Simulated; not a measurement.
# AgLu, a composed functional: a self-consistent calculation at fixed positions

Program: an electronic-structure code (development build), plane waves with its own PAW datasets. The cell is a known structure type with other elements put in, at an estimated volume, with no exact symmetry. It was generated, and needn't be a real material.

## Input

Lengths are in Å, energies in eV and positions fractional. Keys for the starting density, mixing and convergence are left out.

```yaml
crystal:
  lattice:
    - [3.6889292, 0.02607247, 0.03440247]
    - [0.02607247, 3.66447745, 0.05341256]
    - [0.03440247, 0.05341256, 3.71230549]
  atoms:
    - { symbol: Ag, position: [0.42694, 0.545393, 0.583507] }
    - { symbol: Lu, position: [0.944785, 0.949913, 0.929266] }
kpoints:
  mp_grid: { grid: [5, 5, 5], shift: [0.5, 0.0, 0.5] }
magnetization:
  spin_polarized: false
scf:
  occupations: { method: fermi_dirac }
  lower_state_search: "off"
hamiltonian:
  pseudopotentials: { kind: paw }
  xc:
    exchange: { pbe: { weight: 1.0, kappa: 0.843, mu: 0.1218 } }
    correlation: { pbe: { weight: 1.0, beta: 0.0541 } }
basis:
  ecutwfc: 420
```

## Result

- Free energy: -22120.7909 eV per cell, -11060.3954 eV per atom (its zero depends on the PAW datasets)
- Energy extrapolated to zero smearing: -22120.7700 eV per cell
- Valence electrons: 44
- k-points at the start of the run: 63
- Spin: not polarised

Electrons near each atom are the smooth valence density's integral over a sphere (radii in Å: Ag 1.40, Lu 1.40). The spheres may overlap, only waves up to 11 Å⁻¹ are summed, and the values aren't ionic charges.

| Atom | Electrons |
|---|---|
| Ag 1 | 18.14 |
| Lu 2 | 22.82 |

Long-wave Fourier components of the smooth valence density, as its integral over the cell times exp(-iG·r), in electrons:

| h k l | d, Å | Re | Im |
|---|---|---|---|
| 0 0 1 | 3.711 | 4.75 | 15.5 |
| 1 0 0 | 3.688 | 5.00 | 0.09 |
| 0 1 0 | 3.663 | 4.30 | 9.93 |
| 0 1 1 | 2.645 | 19.2 | 2.66 |
| 1 0 1 | 2.640 | 22.4 | 10.5 |
| 1 1 0 | 2.617 | 23.4 | 11.6 |
| 1 0 -1 | 2.592 | 21.7 | 7.74 |
| 1 -1 0 | 2.581 | 23.7 | 8.01 |
| 0 1 -1 | 2.570 | 26.1 | 0.61 |
| 1 1 1 | 2.173 | -2.46 | 15.4 |
| 1 -1 -1 | 2.127 | 9.66 | -13.9 |
| 1 -1 1 | 2.112 | 3.18 | 4.17 |
| 1 1 -1 | 2.106 | 6.20 | -2.82 |
| 0 0 2 | 1.855 | 11.0 | 2.53 |

This state isn't known to be the ground state.
